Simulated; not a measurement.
# SrSn3, ωPBEh: a self-consistent calculation at fixed positions

Program: an electronic-structure code (development build), plane waves with its own PAW datasets. The cell is a crystal's, with a point defect. It was generated, and needn't be a real material.

## Input

Lengths are in Å, energies in eV and positions fractional. Keys for the starting density, mixing and convergence are left out.

```yaml
crystal:
  lattice:
    - [0.040883, 4.676839, -0.036695]
    - [4.808877, 0.040883, 0.005397]
    - [2.418554, 2.401876, -5.509965]
  atoms:
    - { symbol: Sr, position: [0.98795, 0.996435, 0.97638] }
    - { symbol: Sn, position: [0.759732, 0.253799, 0.496903] }
    - { symbol: Sn, position: [0.225054, 0.703492, 0.524606] }
    - { symbol: Sn, position: [0.387623, 0.431551, 0.174108] }
kpoints:
  mp_grid: { grid: [3, 3, 2], shift: [0, 0, 0] }
magnetization:
  spin_polarized: false
scf:
  occupations: { method: gaussian, width: 0.0211 }
hamiltonian:
  pseudopotentials: { kind: paw }
  xc: wpbeh
basis:
  ecutwfc: 420
```

## Result

The hybrid ran on the mesh above. Its free energy and density were then corrected to a 4×4×4 mesh, by adding the change that a PBE run showed between the two meshes.

- Free energy: -21622.7130 eV per cell, -5405.6782 eV per atom (its zero depends on the PAW datasets)
- Valence electrons: 52
- k-points at the start of the run: 10
- Spin: not polarised

Electrons near each atom are the smooth valence density's integral over a sphere (radii in Å: Sr 1.40, Sn 1.40). The spheres may overlap, only waves up to 11 Å⁻¹ are summed, and the values aren't ionic charges.

| Atom | Electrons |
|---|---|
| Sr 1 | 8.01 |
| Sn 2 | 12.24 |
| Sn 3 | 12.19 |
| Sn 4 | 12.27 |

Long-wave Fourier components of the smooth valence density, as the integral over the cell of the density times exp(-iG·r), in electrons:

| h k l | d, Å | Re | Im |
|---|---|---|---|
| 0 0 1 | 5.494 | -10.3 | -7.59 |
| 0 1 0 | 4.409 | -6.41 | -4.70 |
| 0 1 1 | 4.401 | -0.41 | 7.71 |
| 1 0 1 | 4.327 | -3.91 | 5.38 |
| 1 0 0 | 4.278 | 0.65 | -6.10 |
| 1 1 1 | 3.381 | -3.57 | -0.37 |
| 1 -1 0 | 3.324 | -4.04 | 4.23 |
| 0 1 -1 | 2.917 | 7.74 | -7.68 |
| 0 1 2 | 2.910 | 5.93 | 9.12 |
| 1 0 2 | 2.906 | 2.37 | 9.55 |
| 1 1 2 | 2.892 | 23.6 | -4.40 |
| 1 1 0 | 2.867 | 22.4 | 10.2 |
| 1 0 -1 | 2.862 | 3.07 | -8.21 |
| 1 -1 1 | 2.860 | 24.8 | -7.19 |

This state isn't known to be the ground state.
